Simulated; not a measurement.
# Mn2K2P2, PBE: a self-consistent calculation at fixed positions

Program: an electronic-structure code (development build), plane waves with its own PAW datasets. The cell matches entry 9008331 of the Crystallography Open Database, at 1.028 times its volume per atom.

## Input

Lengths are in Å, energies in eV and positions fractional. Keys for the starting density, mixing and convergence are left out.

```yaml
crystal:
  lattice:
    - [4.315302, 0.0, 0.0]
    - [0.0, 4.315302, 0.0]
    - [0.0, 0.0, 7.74029]
  atoms:
    - { symbol: Mn, position: [0.0, 0.0, 0.0] }
    - { symbol: Mn, position: [0.5, 0.5, 0.0] }
    - { symbol: K, position: [0.5, 0.0, 0.644] }
    - { symbol: K, position: [0.0, 0.5, 0.356] }
    - { symbol: P, position: [0.5, 0.0, 0.188] }
    - { symbol: P, position: [0.0, 0.5, 0.812] }
kpoints:
  mp_grid: { grid: [4, 4, 3], shift: [0.0, 0.0, 0.0] }
magnetization:
  spin_polarized: false
scf:
  occupations: { method: gaussian, width: 0.0105 }
  lower_state_search: "off"
hamiltonian:
  pseudopotentials: { kind: paw }
  xc: pbe
basis:
  ecutwfc: 420
```

## Result

- Free energy: -12383.8699 eV per cell, -2063.9783 eV per atom (its zero depends on the PAW datasets)
- Energy extrapolated to zero smearing: -12383.8694 eV per cell
- Valence electrons: 58
- k-points at the start of the run: 12
- Spin: not polarised

Electrons near each atom are the smooth valence density's integral over a sphere (radii in Å: Mn 1.40, K 1.40, P 1.39). The spheres may overlap, only waves up to 11 Å⁻¹ are summed, and the values aren't ionic charges.

| Atom | Electrons |
|---|---|
| Mn 1 | 14.16 |
| Mn 2 | 14.16 |
| K 3 | 7.86 |
| K 4 | 7.86 |
| P 5 | 4.38 |
| P 6 | 4.38 |

Long-wave Fourier components of the smooth valence density, as its integral over the cell times exp(-iG·r), in electrons:

| h k l | d, Å | Re | Im |
|---|---|---|---|
| 0 0 1 | 7.740 | 21.7 | 0.00 |
| 0 0 2 | 3.870 | 16.6 | 0.00 |
| 0 1 1 | 3.769 | 0.00 | 4.47 |
| 0 1 -1 | 3.769 | 0.00 | -4.47 |
| 1 0 1 | 3.769 | 0.00 | -4.47 |
| 1 0 -1 | 3.769 | 0.00 | 4.47 |
| 1 1 0 | 3.051 | 6.94 | 0.00 |
| 1 -1 0 | 3.051 | 6.94 | 0.00 |
| 0 1 2 | 2.881 | 0.00 | -11.6 |
| 0 1 -2 | 2.881 | 0.00 | 11.6 |
| 1 0 2 | 2.881 | 0.00 | 11.6 |
| 1 0 -2 | 2.881 | 0.00 | -11.6 |
| 1 1 1 | 2.839 | 24.9 | 0.00 |
| 1 1 -1 | 2.839 | 24.9 | 0.00 |

This state isn't known to be the ground state.
